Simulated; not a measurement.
# Bi3B2O9, a composed functional: a self-consistent calculation at fixed positions

Program: an electronic-structure code (development build), plane waves with its own PAW datasets. The cell is a known structure type with other elements put in, at an estimated volume. It was generated, and needn't be a real material.

## Input

Lengths are in Å, energies in eV and positions fractional. Keys for the starting density, mixing and convergence are left out.

```yaml
crystal:
  lattice:
    - [2.843172, 4.924514, 0.0]
    - [-2.843172, 4.924514, 0.0]
    - [0.0, 0.0, 7.809259]
  atoms:
    - { symbol: Bi, position: [0.3327, 0.6673, 0.456] }
    - { symbol: Bi, position: [0.0, 0.3327, 0.456] }
    - { symbol: Bi, position: [0.6673, 0.0, 0.456] }
    - { symbol: B, position: [0.33333, 0.33334, 0.077] }
    - { symbol: B, position: [0.66667, 0.66666, 0.077] }
    - { symbol: O, position: [0.33333, 0.33334, 0.2918] }
    - { symbol: O, position: [0.66667, 0.66666, 0.2918] }
    - { symbol: O, position: [0.501, 0.499, 0.993] }
    - { symbol: O, position: [0.0, 0.501, 0.993] }
    - { symbol: O, position: [0.499, 0.0, 0.993] }
    - { symbol: O, position: [0.662, 0.338, 0.592] }
    - { symbol: O, position: [0.0, 0.662, 0.592] }
    - { symbol: O, position: [0.338, 0.0, 0.592] }
    - { symbol: O, position: [0.0, 0.0, 0.303] }
kpoints:
  mp_grid: { grid: [4, 4, 3], shift: [0.0, 0.0, 0.0] }
magnetization:
  spin_polarized: false
scf:
  occupations: { method: fermi_dirac }
  lower_state_search: "off"
hamiltonian:
  pseudopotentials: { kind: paw }
  xc: { exchange: slater, correlation: lda }
basis:
  ecutwfc: 420
```

## Result

- Free energy: -41540.2818 eV per cell, -2967.1630 eV per atom (its zero depends on the PAW datasets)
- Energy extrapolated to zero smearing: -41540.1249 eV per cell
- Valence electrons: 105
- k-points at the start of the run: 9
- Spin: not polarised

Electrons near each atom are the smooth valence density's integral over a sphere (radii in Å: Bi 1.40, B 1.15, O 0.95). The spheres may overlap, only waves up to 11 Å⁻¹ are summed, and the values aren't ionic charges.

| Atom | Electrons |
|---|---|
| Bi 1 | 13.01 |
| Bi 2 | 13.01 |
| Bi 3 | 13.01 |
| B 4 | 2.67 |
| B 5 | 2.67 |
| O 6 | 5.68 |
| O 7 | 5.68 |
| O 8 | 5.45 |
| O 9 | 5.45 |
| O 10 | 5.45 |
| O 11 | 5.63 |
| O 12 | 5.63 |
| O 13 | 5.63 |
| O 14 | 5.57 |

Long-wave Fourier components of the smooth valence density, as its integral over the cell times exp(-iG·r), in electrons:

| h k l | d, Å | Re | Im |
|---|---|---|---|
| 0 0 1 | 7.809 | -35.5 | -19.4 |
| 0 1 0 | 4.925 | -7.40 | 0.00 |
| 1 0 0 | 4.925 | -7.40 | 0.00 |
| 1 1 0 | 4.925 | -7.40 | 0.00 |
| 0 1 1 | 4.165 | -6.74 | 0.43 |
| 0 1 -1 | 4.165 | -6.74 | -0.43 |
| 1 0 1 | 4.165 | -6.74 | 0.43 |
| 1 0 -1 | 4.165 | -6.74 | -0.43 |
| 1 1 1 | 4.165 | -6.74 | 0.43 |
| 1 1 -1 | 4.165 | -6.74 | -0.43 |
| 0 0 2 | 3.905 | 35.2 | 8.81 |
| 0 1 2 | 3.060 | -4.64 | 1.29 |
| 0 1 -2 | 3.060 | -4.64 | -1.29 |
| 1 0 2 | 3.060 | -4.64 | 1.29 |

This state isn't known to be the ground state.
